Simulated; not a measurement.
# Mg8B16, BLYP: a self-consistent calculation at fixed positions

Program: an electronic-structure code (development build), plane waves with its own PAW datasets. The cell is disordered. It was generated, and needn't be a real material.

## Input

Lengths are in Å, energies in eV and positions fractional. Keys for the starting density, mixing and convergence are left out.

```yaml
crystal:
  lattice:
    - [6.842261, 1.453156, -0.461453]
    - [0.245194, 6.595987, 0.462218]
    - [-0.177143, -0.708997, 5.709696]
  atoms:
    - { symbol: Mg, position: [0.251719, 0.154857, 0.052499] }
    - { symbol: Mg, position: [0.730386, 0.045245, 0.244768] }
    - { symbol: Mg, position: [0.416139, 0.707192, 0.943663] }
    - { symbol: Mg, position: [0.867513, 0.64139, 0.24357] }
    - { symbol: Mg, position: [0.053483, 0.387367, 0.729387] }
    - { symbol: Mg, position: [0.417262, 0.191307, 0.475118] }
    - { symbol: Mg, position: [0.644712, 0.829228, 0.583924] }
    - { symbol: Mg, position: [0.693356, 0.369045, 0.690796] }
    - { symbol: B, position: [0.94569, 0.880256, 0.536124] }
    - { symbol: B, position: [0.313162, 0.822308, 0.579257] }
    - { symbol: B, position: [0.061859, 0.925874, 0.947518] }
    - { symbol: B, position: [0.722994, 0.380877, 0.298856] }
    - { symbol: B, position: [0.378097, 0.52665, 0.605387] }
    - { symbol: B, position: [0.786693, 0.051682, 0.86064] }
    - { symbol: B, position: [0.999496, 0.289557, 0.274046] }
    - { symbol: B, position: [0.429804, 0.315975, 0.851377] }
    - { symbol: B, position: [0.391824, 0.431899, 0.158876] }
    - { symbol: B, position: [0.163851, 0.473331, 0.405406] }
    - { symbol: B, position: [0.337252, 0.879486, 0.277152] }
    - { symbol: B, position: [0.138405, 0.687069, 0.706587] }
    - { symbol: B, position: [0.882129, 0.75261, 0.884141] }
    - { symbol: B, position: [0.52875, 0.625311, 0.315011] }
    - { symbol: B, position: [0.539515, 0.993551, 0.914731] }
    - { symbol: B, position: [0.067391, 0.994963, 0.314072] }
kpoints:
  mp_grid: { grid: [3, 3, 3], shift: [0.5, 0.0, 0.5] }
magnetization:
  spin_polarized: false
scf:
  occupations: { method: fermi_dirac }
  lower_state_search: "off"
hamiltonian:
  pseudopotentials: { kind: paw }
  xc: blyp
basis:
  ecutwfc: 420
```

## Result

- Free energy: -17893.9247 eV per cell, -745.5802 eV per atom (its zero depends on the PAW datasets)
- Energy extrapolated to zero smearing: -17893.8148 eV per cell
- Valence electrons: 128
- k-points at the start of the run: 14
- Spin: not polarised

Electrons near each atom are the smooth valence density's integral over a sphere (radii in Å: Mg 1.40, B 1.15). The spheres may overlap, only waves up to 11 Å⁻¹ are summed, and the values aren't ionic charges.

| Atom | Electrons |
|---|---|
| Mg 1 | 9.67 |
| Mg 2 | 9.53 |
| Mg 3 | 9.64 |
| Mg 4 | 9.48 |
| Mg 5 | 9.23 |
| Mg 6 | 9.49 |
| Mg 7 | 9.67 |
| Mg 8 | 9.41 |
| B 9 | 2.82 |
| B 10 | 2.83 |
| B 11 | 2.74 |
| B 12 | 2.82 |
| B 13 | 3.08 |
| B 14 | 2.85 |
| B 15 | 2.82 |
| B 16 | 2.83 |
| B 17 | 2.75 |
| B 18 | 2.86 |
| B 19 | 2.99 |
| B 20 | 3.05 |
| B 21 | 2.78 |
| B 22 | 2.99 |
| B 23 | 2.77 |
| B 24 | 2.83 |

Long-wave Fourier components of the smooth valence density, as its integral over the cell times exp(-iG·r), in electrons:

| h k l | d, Å | Re | Im |
|---|---|---|---|
| 1 0 0 | 6.766 | -9.87 | 3.77 |
| 0 1 0 | 6.424 | 1.31 | -1.94 |
| 0 0 1 | 5.712 | -5.31 | 0.47 |
| 1 1 0 | 5.321 | -13.7 | 1.36 |
| 1 0 -1 | 4.626 | -0.57 | -7.31 |
| 0 1 -1 | 4.327 | 2.83 | 13.1 |
| 0 1 1 | 4.213 | 4.31 | -8.58 |
| 1 -1 0 | 4.195 | 1.57 | 2.60 |
| 1 0 1 | 4.143 | 6.77 | -13.8 |
| 1 1 -1 | 4.125 | 1.34 | -13.4 |
| 1 1 1 | 3.696 | 11.5 | -2.48 |
| 1 -1 -1 | 3.467 | 11.2 | 10.6 |
| 2 0 0 | 3.383 | -5.88 | 5.44 |
| 2 1 0 | 3.331 | -17.3 | 3.42 |

This state isn't known to be the ground state.
